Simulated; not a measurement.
# FMg, a composed functional: a self-consistent calculation at fixed positions

Program: an electronic-structure code (development build), plane waves with its own PAW datasets. The cell is a known structure type with other elements put in, then strained and with its atoms displaced. It was generated, and needn't be a real material.

## Input

Lengths are in Å, energies in eV and positions fractional. Keys for the starting density, mixing and convergence are left out.

```yaml
crystal:
  lattice:
    - [3.283093, 6.5e-05, -0.00311]
    - [6.5e-05, 3.286714, -0.006623]
    - [-0.00311, -0.006623, 3.284989]
  atoms:
    - { symbol: F, position: [0.514596, 0.49828, 0.498636] }
    - { symbol: Mg, position: [0.007131, 0.996327, 0.009435] }
kpoints:
  mp_grid: { grid: [6, 6, 6], shift: [0.0, 0.0, 0.0] }
magnetization:
  spin_polarized: false
scf:
  occupations: { method: tetrahedron }
  lower_state_search: "off"
hamiltonian:
  pseudopotentials: { kind: paw }
  xc: { exchange: r2scan, correlation: pbe }
basis:
  ecutwfc: 500
```

## Result

- Free energy: -2735.9602 eV per cell, -1367.9801 eV per atom (its zero depends on the PAW datasets)
- Valence electrons: 17
- k-points at the start of the run: 112
- Spin: not polarised

Electrons near each atom are the smooth valence density's integral over a sphere (radii in Å: F 0.96, Mg 1.40). The spheres may overlap, only waves up to 11 Å⁻¹ are summed, and the values aren't ionic charges.

| Atom | Electrons |
|---|---|
| F 1 | 6.66 |
| Mg 2 | 8.55 |

Long-wave Fourier components of the smooth valence density, as its integral over the cell times exp(-iG·r), in electrons:

| h k l | d, Å | Re | Im |
|---|---|---|---|
| 0 1 0 | 3.287 | 1.46 | 0.10 |
| 0 0 1 | 3.285 | 1.45 | -0.48 |
| 1 0 0 | 3.283 | 1.48 | 0.20 |
| 0 1 -1 | 2.328 | 10.9 | 0.53 |
| 1 0 -1 | 2.324 | 10.9 | -0.38 |
| 1 1 0 | 2.323 | 10.9 | -0.51 |
| 1 -1 0 | 2.323 | 10.9 | -0.90 |
| 1 0 1 | 2.320 | 10.8 | -1.03 |
| 0 1 1 | 2.319 | 10.9 | -0.14 |
| 1 1 -1 | 1.900 | 1.91 | 0.54 |
| 1 -1 1 | 1.898 | 1.87 | -0.36 |
| 1 -1 -1 | 1.895 | 1.93 | 0.36 |
| 1 1 1 | 1.893 | 1.90 | -0.19 |
| 0 2 0 | 1.643 | 8.08 | 0.30 |

This state isn't known to be the ground state.
